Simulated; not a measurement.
# V6Zr2, r2SCANh: a self-consistent calculation at fixed positions

Program: an electronic-structure code (development build), plane waves with its own PAW datasets. The cell is a known structure type with other elements put in, at an estimated volume. It was generated, and needn't be a real material.

## Input

Lengths are in Å, energies in eV and positions fractional. Keys for the starting density, mixing and convergence are left out.

```yaml
crystal:
  lattice:
    - [0.0, 3.863605, 0.0]
    - [3.863605, 0.0, 0.0]
    - [1.931803, 1.931803, -8.349562]
  atoms:
    - { symbol: V, position: [0.75, 0.25, 0.5] }
    - { symbol: V, position: [0.25, 0.75, 0.5] }
    - { symbol: Zr, position: [0.1195, 0.1195, 0.761] }
    - { symbol: Zr, position: [0.8805, 0.8805, 0.239] }
    - { symbol: V, position: [0.5, 0.0, 0.0] }
    - { symbol: V, position: [0.0, 0.5, 0.0] }
    - { symbol: V, position: [0.366, 0.366, 0.268] }
    - { symbol: V, position: [0.634, 0.634, 0.732] }
kpoints:
  mp_grid: { grid: [3, 3, 1], shift: [0, 0, 0] }
magnetization:
  spin_polarized: false
scf:
  occupations: { method: fermi_dirac, width: 0.0373 }
hamiltonian:
  pseudopotentials: { kind: paw }
  xc: r2scanh
basis:
  ecutwfc: 500
```

## Result

The hybrid ran on the mesh above. Its free energy and density were then corrected to a 5×5×2 mesh, by adding the change that an r2SCAN run showed between the two meshes.

- Free energy: -25882.8430 eV per cell, -3235.3554 eV per atom (its zero depends on the PAW datasets)
- Valence electrons: 102
- k-points at the start of the run: 4
- Spin: not polarised

Electrons near each atom are the smooth valence density's integral over a sphere (radii in Å: V 1.40, Zr 1.40). The spheres may overlap, only waves up to 11 Å⁻¹ are summed, and the values aren't ionic charges.

| Atom | Electrons |
|---|---|
| V 1 | 12.30 |
| V 2 | 12.30 |
| Zr 3 | 10.36 |
| Zr 4 | 10.36 |
| V 5 | 12.29 |
| V 6 | 12.29 |
| V 7 | 12.32 |
| V 8 | 12.32 |

Long-wave Fourier components of the smooth valence density, as its integral over the cell times exp(-iG·r), in electrons:

| h k l | d, Å | Re | Im |
|---|---|---|---|
| 0 0 1 | 8.350 | -1.24 | 0.00 |
| 0 0 2 | 4.175 | 4.73 | 0.00 |
| 0 1 1 | 3.764 | -1.88 | 0.00 |
| 1 0 1 | 3.764 | -1.88 | 0.00 |
| 0 1 0 | 3.764 | -1.87 | 0.00 |
| 1 0 0 | 3.764 | -1.87 | 0.00 |
| 0 1 2 | 3.174 | 6.19 | 0.00 |
| 1 0 2 | 3.174 | 6.19 | 0.00 |
| 0 1 -1 | 3.174 | 6.22 | 0.00 |
| 1 0 -1 | 3.174 | 6.22 | 0.00 |
| 0 0 3 | 2.783 | 3.08 | 0.00 |
| 1 1 1 | 2.732 | -4.86 | 0.00 |
| 1 -1 0 | 2.732 | -4.97 | 0.00 |
| 1 -1 1 | 2.596 | -0.98 | 0.00 |

This state isn't known to be the ground state.
